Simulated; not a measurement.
# Nb2Cl6, PBE with spin-orbit coupling: a self-consistent calculation at fixed positions

Program: an electronic-structure code (development build), plane waves with its own PAW datasets. The cell is a known structure type with other elements put in, then strained and with its atoms displaced. It was generated, and needn't be a real material.

## Input

Lengths are in Å, energies in eV and positions fractional. Keys for the starting density, mixing and convergence are left out.

```yaml
crystal:
  lattice:
    - [7.193296, -0.119446, -0.104411]
    - [-3.700092, 6.321198, 0.108045]
    - [-0.06025, 0.037206, 4.195827]
  atoms:
    - { symbol: Nb, position: [0.313331, 0.679657, 0.194156], spin: 1, spin_axis: [-0.01436, 0.00887, 0.99986] }
    - { symbol: Nb, position: [0.681326, 0.315235, 0.728984], spin: 1, spin_axis: [-0.01436, 0.00887, 0.99986] }
    - { symbol: Cl, position: [0.393193, 0.290525, 0.279589] }
    - { symbol: Cl, position: [0.067329, 0.338474, 0.730753] }
    - { symbol: Cl, position: [0.712548, 0.094587, 0.205928] }
    - { symbol: Cl, position: [0.609337, 0.705006, 0.719105] }
    - { symbol: Cl, position: [0.000873, 0.66581, 0.202877] }
    - { symbol: Cl, position: [0.270377, 0.930786, 0.737725] }
kpoints:
  mp_grid: { grid: [3, 3, 4], shift: [0.5, 0.5, 0.0] }
magnetization:
  noncollinear: true
  spin_orbit: true
scf:
  occupations: { method: fermi_dirac }
hamiltonian:
  pseudopotentials: { kind: paw_fr }
  xc: pbe
basis:
  ecutwfc: 420
```

## Result

- Free energy: -15587.7779 eV per cell, -1948.4722 eV per atom (its zero depends on the PAW datasets)
- Energy extrapolated to zero smearing: -15587.7032 eV per cell
- Valence electrons: 68
- k-points at the start of the run: 36
- Spin: spinor wavefunctions
- Total spin moment of the cell: about (1.7, -3.0, 1.9) μB

Electrons near each atom are the smooth valence density's integral over a sphere (radii in Å: Nb 1.40, Cl 1.28). The spheres may overlap, only waves up to 11 Å⁻¹ are summed, and the values aren't ionic charges. The spin moments are the program's own, under a smooth weight round each atom that overlaps its neighbours', so an atom can show some of a neighbour's spin and they needn't add up to the total.

| Atom | Electrons | Spin moment (x, y, z), μB |
|---|---|---|
| Nb 1 | 11.03 | 0.53, -0.93, 0.60 |
| Nb 2 | 10.83 | 0.60, -1.06, 0.65 |
| Cl 3 | 6.16 | 0.00, -0.01, 0.00 |
| Cl 4 | 6.15 | 0.00, 0.01, -0.01 |
| Cl 5 | 6.19 | 0.00, -0.01, 0.00 |
| Cl 6 | 6.15 | 0.01, -0.02, 0.01 |
| Cl 7 | 6.34 | 0.02, -0.03, 0.02 |
| Cl 8 | 6.18 | 0.00, 0.01, 0.00 |

Long-wave Fourier components of the smooth valence density, as the integral over the cell of the density times exp(-iG·r), in electrons:

| h k l | d, Å | Re | Im |
|---|---|---|---|
| 1 -1 0 | 6.323 | -16.0 | -0.43 |
| 0 1 0 | 6.258 | -7.78 | -0.97 |
| 1 0 0 | 6.147 | -8.65 | -2.69 |
| 0 0 1 | 4.194 | 1.83 | 0.87 |
| 1 -2 0 | 3.661 | 4.87 | -1.10 |
| 2 -1 0 | 3.594 | -0.07 | 0.11 |
| 1 1 0 | 3.558 | 9.39 | 1.79 |
| 1 -1 -1 | 3.551 | -8.60 | 0.15 |
| 0 1 1 | 3.512 | 8.55 | 4.28 |
| 1 0 -1 | 3.490 | 10.3 | -1.61 |
| 0 1 -1 | 3.457 | -8.38 | 3.76 |
| 1 -1 1 | 3.442 | 1.19 | 4.29 |
| 1 0 1 | 3.439 | -7.86 | -1.97 |
| 2 -2 0 | 3.162 | -5.48 | 1.88 |

This state isn't known to be the ground state.
